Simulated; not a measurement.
# ZrF6Cr, r2SCAN: a self-consistent calculation at fixed positions

Program: an electronic-structure code (development build), plane waves with its own PAW datasets. The cell is a known structure type with other elements put in, at an estimated volume. It was generated, and needn't be a real material.

## Input

Lengths are in Å, energies in eV and positions fractional. Keys for the starting density, mixing and convergence are left out.

```yaml
crystal:
  lattice:
    - [3.38461, 1.954104, 2.197595]
    - [-3.38461, 1.954104, 2.197595]
    - [0.0, -3.908209, 2.197595]
  atoms:
    - { symbol: Zr, position: [0.5, 0.5, 0.5] }
    - { symbol: F, position: [0.26, 0.897, 0.26] }
    - { symbol: F, position: [0.26, 0.26, 0.897] }
    - { symbol: F, position: [0.897, 0.26, 0.26] }
    - { symbol: F, position: [0.74, 0.103, 0.74] }
    - { symbol: F, position: [0.103, 0.74, 0.74] }
    - { symbol: F, position: [0.74, 0.74, 0.103] }
    - { symbol: Cr, position: [0.0, 0.0, 0.0] }
kpoints:
  mp_grid: { grid: [4, 4, 4], shift: [0.0, 0.0, 0.0] }
magnetization:
  spin_polarized: false
scf:
  occupations: { method: fermi_dirac }
  lower_state_search: "off"
hamiltonian:
  pseudopotentials: { kind: paw }
  xc: r2scan
basis:
  ecutwfc: 500
```

## Result

- Free energy: -12437.1361 eV per cell, -1554.6420 eV per atom (its zero depends on the PAW datasets)
- Energy extrapolated to zero smearing: -12436.9712 eV per cell
- Valence electrons: 68
- k-points at the start of the run: 13
- Spin: not polarised

Electrons near each atom are the smooth valence density's integral over a sphere (radii in Å: Zr 1.40, F 0.96, Cr 1.40). The spheres may overlap, only waves up to 11 Å⁻¹ are summed, and the values aren't ionic charges.

| Atom | Electrons |
|---|---|
| Zr 1 | 9.51 |
| F 2 | 6.85 |
| F 3 | 6.85 |
| F 4 | 6.85 |
| F 5 | 6.85 |
| F 6 | 6.85 |
| F 7 | 6.85 |
| Cr 8 | 18.23 |

Long-wave Fourier components of the smooth valence density, as its integral over the cell times exp(-iG·r), in electrons:

| h k l | d, Å | Re | Im |
|---|---|---|---|
| 0 0 1 | 4.381 | 11.6 | 0.00 |
| 0 1 0 | 4.381 | 11.6 | 0.00 |
| 1 0 0 | 4.381 | 11.6 | 0.00 |
| 0 1 -1 | 3.385 | 12.9 | 0.00 |
| 1 0 -1 | 3.385 | 12.9 | 0.00 |
| 1 -1 0 | 3.385 | 12.9 | 0.00 |
| 0 1 1 | 2.873 | 15.7 | 0.00 |
| 1 0 1 | 2.873 | 15.7 | 0.00 |
| 1 1 0 | 2.873 | 15.7 | 0.00 |
| 1 1 -1 | 2.678 | 12.5 | 0.00 |
| 1 -1 1 | 2.678 | 12.5 | 0.00 |
| 1 -1 -1 | 2.678 | 12.5 | 0.00 |
| 1 1 1 | 2.198 | -19.4 | 0.00 |
| 0 0 2 | 2.190 | -3.91 | 0.00 |

This state isn't known to be the ground state.
